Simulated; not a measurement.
# Rb2Ti2Cl6, r2SCAN: a self-consistent calculation at fixed positions

Program: an electronic-structure code (development build), plane waves with its own PAW datasets. The cell is a known structure type with other elements put in, at an estimated volume. It was generated, and needn't be a real material.

## Input

Lengths are in Å, energies in eV and positions fractional. Keys for the starting density, mixing and convergence are left out.

```yaml
crystal:
  lattice:
    - [7.07746674, 0.0, 0.0]
    - [-3.53873337, 6.12926817, 0.0]
    - [0.0, 0.0, 5.86647062]
  atoms:
    - { symbol: Rb, position: [0.3333, 0.6667, 0.75] }
    - { symbol: Rb, position: [0.6666, 0.3333, 0.25] }
    - { symbol: Ti, position: [0.0, 0.0, 0.0] }
    - { symbol: Ti, position: [0.0, 0.0, 0.5] }
    - { symbol: Cl, position: [0.15346, 0.30692, 0.25] }
    - { symbol: Cl, position: [0.84654, 0.15346, 0.75] }
    - { symbol: Cl, position: [0.69308, 0.84654, 0.25] }
    - { symbol: Cl, position: [0.84654, 0.69308, 0.75] }
    - { symbol: Cl, position: [0.15346, 0.84654, 0.25] }
    - { symbol: Cl, position: [0.30692, 0.15346, 0.75] }
kpoints:
  mp_grid: { grid: [3, 3, 3], shift: [0.0, 0.0, 0.5] }
magnetization:
  spin_polarized: false
scf:
  occupations: { method: gaussian, width: 0.0363 }
  lower_state_search: "off"
hamiltonian:
  pseudopotentials: { kind: paw }
  xc: r2scan
basis:
  ecutwfc: 500
```

## Result

- Free energy: -18083.9021 eV per cell, -1808.3902 eV per atom (its zero depends on the PAW datasets)
- Energy extrapolated to zero smearing: -18083.8947 eV per cell
- Valence electrons: 84
- k-points at the start of the run: 8
- Spin: not polarised

Electrons near each atom are the smooth valence density's integral over a sphere (radii in Å: Rb 1.40, Ti 1.40, Cl 1.28). The spheres may overlap, only waves up to 11 Å⁻¹ are summed, and the values aren't ionic charges.

| Atom | Electrons |
|---|---|
| Rb 1 | 7.43 |
| Rb 2 | 7.43 |
| Ti 3 | 11.26 |
| Ti 4 | 11.26 |
| Cl 5 | 6.35 |
| Cl 6 | 6.35 |
| Cl 7 | 6.35 |
| Cl 8 | 6.35 |
| Cl 9 | 6.35 |
| Cl 10 | 6.35 |

Long-wave Fourier components of the smooth valence density, as its integral over the cell times exp(-iG·r), in electrons:

| h k l | d, Å | Re | Im |
|---|---|---|---|
| 0 1 0 | 6.129 | 23.1 | 0.00 |
| 1 0 0 | 6.129 | 23.1 | 0.00 |
| 1 -1 0 | 6.129 | 23.1 | 0.00 |
| 0 1 1 | 4.238 | -2.94 | 0.00 |
| 0 1 -1 | 4.238 | 2.94 | 0.00 |
| 1 0 1 | 4.238 | 2.94 | 0.00 |
| 1 0 -1 | 4.238 | -2.94 | 0.00 |
| 1 -1 1 | 4.238 | -2.94 | 0.00 |
| 1 -1 -1 | 4.238 | 2.94 | 0.00 |
| 1 1 0 | 3.539 | 18.4 | 0.00 |
| 1 -2 0 | 3.539 | 18.4 | 0.00 |
| 2 -1 0 | 3.539 | 18.3 | 0.01 |
| 0 2 0 | 3.065 | 0.18 | 0.00 |
| 2 0 0 | 3.065 | 0.18 | 0.00 |

This state isn't known to be the ground state.
